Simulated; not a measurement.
# F6CdPt, PBE: a self-consistent calculation at fixed positions

Program: an electronic-structure code (development build), plane waves with its own PAW datasets. The cell matches entry 1536607 of the Crystallography Open Database, at 1.042 times its volume per atom.

## Input

Lengths are in Å, energies in eV and positions fractional. Keys for the starting density, mixing and convergence are left out.

```yaml
crystal:
  lattice:
    - [5.187925, 0.0, 0.0]
    - [-2.593963, 4.492877, 0.0]
    - [-2.593963, 1.497626, 4.940926]
  atoms:
    - { symbol: F, position: [0.248, 0.085, 0.787] }
    - { symbol: F, position: [0.915, 0.376, 0.787] }
    - { symbol: F, position: [0.624, 0.752, 0.787] }
    - { symbol: F, position: [0.752, 0.915, 0.213] }
    - { symbol: F, position: [0.085, 0.624, 0.213] }
    - { symbol: F, position: [0.376, 0.248, 0.213] }
    - { symbol: Cd, position: [0.5, 0.5, 0.5] }
    - { symbol: Pt, position: [0.0, 0.0, 0.0] }
kpoints:
  mp_grid: { grid: [4, 4, 4], shift: [0.0, 0.0, 0.5] }
magnetization:
  spin_polarized: false
scf:
  occupations: { method: fermi_dirac }
  lower_state_search: "off"
hamiltonian:
  pseudopotentials: { kind: paw }
  xc: pbe
basis:
  ecutwfc: 420
```

## Result

- Free energy: -25624.3906 eV per cell, -3203.0488 eV per atom (its zero depends on the PAW datasets)
- Energy extrapolated to zero smearing: -25624.3906 eV per cell
- Valence electrons: 80
- k-points at the start of the run: 12
- Spin: not polarised

Electrons near each atom are the smooth valence density's integral over a sphere (radii in Å: F 0.96, Cd 1.40, Pt 1.40). The spheres may overlap, only waves up to 11 Å⁻¹ are summed, and the values aren't ionic charges.

| Atom | Electrons |
|---|---|
| F 1 | 6.71 |
| F 2 | 6.71 |
| F 3 | 6.71 |
| F 4 | 6.71 |
| F 5 | 6.71 |
| F 6 | 6.71 |
| Cd 7 | 18.54 |
| Pt 8 | 17.65 |

Long-wave Fourier components of the smooth valence density, as its integral over the cell times exp(-iG·r), in electrons:

| h k l | d, Å | Re | Im |
|---|---|---|---|
| 0 0 1 | 4.941 | 6.51 | 0.00 |
| 1 0 0 | 4.300 | -0.53 | 0.00 |
| 0 1 0 | 4.300 | -0.53 | 0.00 |
| 1 -1 -1 | 4.300 | -0.53 | 0.00 |
| 0 1 1 | 3.842 | 30.8 | 0.00 |
| 1 0 -1 | 3.842 | 30.8 | 0.00 |
| 1 -1 0 | 3.842 | 30.8 | 0.00 |
| 1 0 1 | 2.859 | 21.3 | 0.00 |
| 1 -1 -2 | 2.859 | 21.3 | 0.00 |
| 0 1 -1 | 2.859 | 21.3 | 0.00 |
| 2 -1 -1 | 2.594 | 6.77 | 0.00 |
| 1 1 0 | 2.594 | 6.77 | 0.00 |
| 1 -2 -1 | 2.594 | 6.77 | 0.00 |
| 0 1 2 | 2.474 | -3.52 | 0.00 |

This state isn't known to be the ground state.
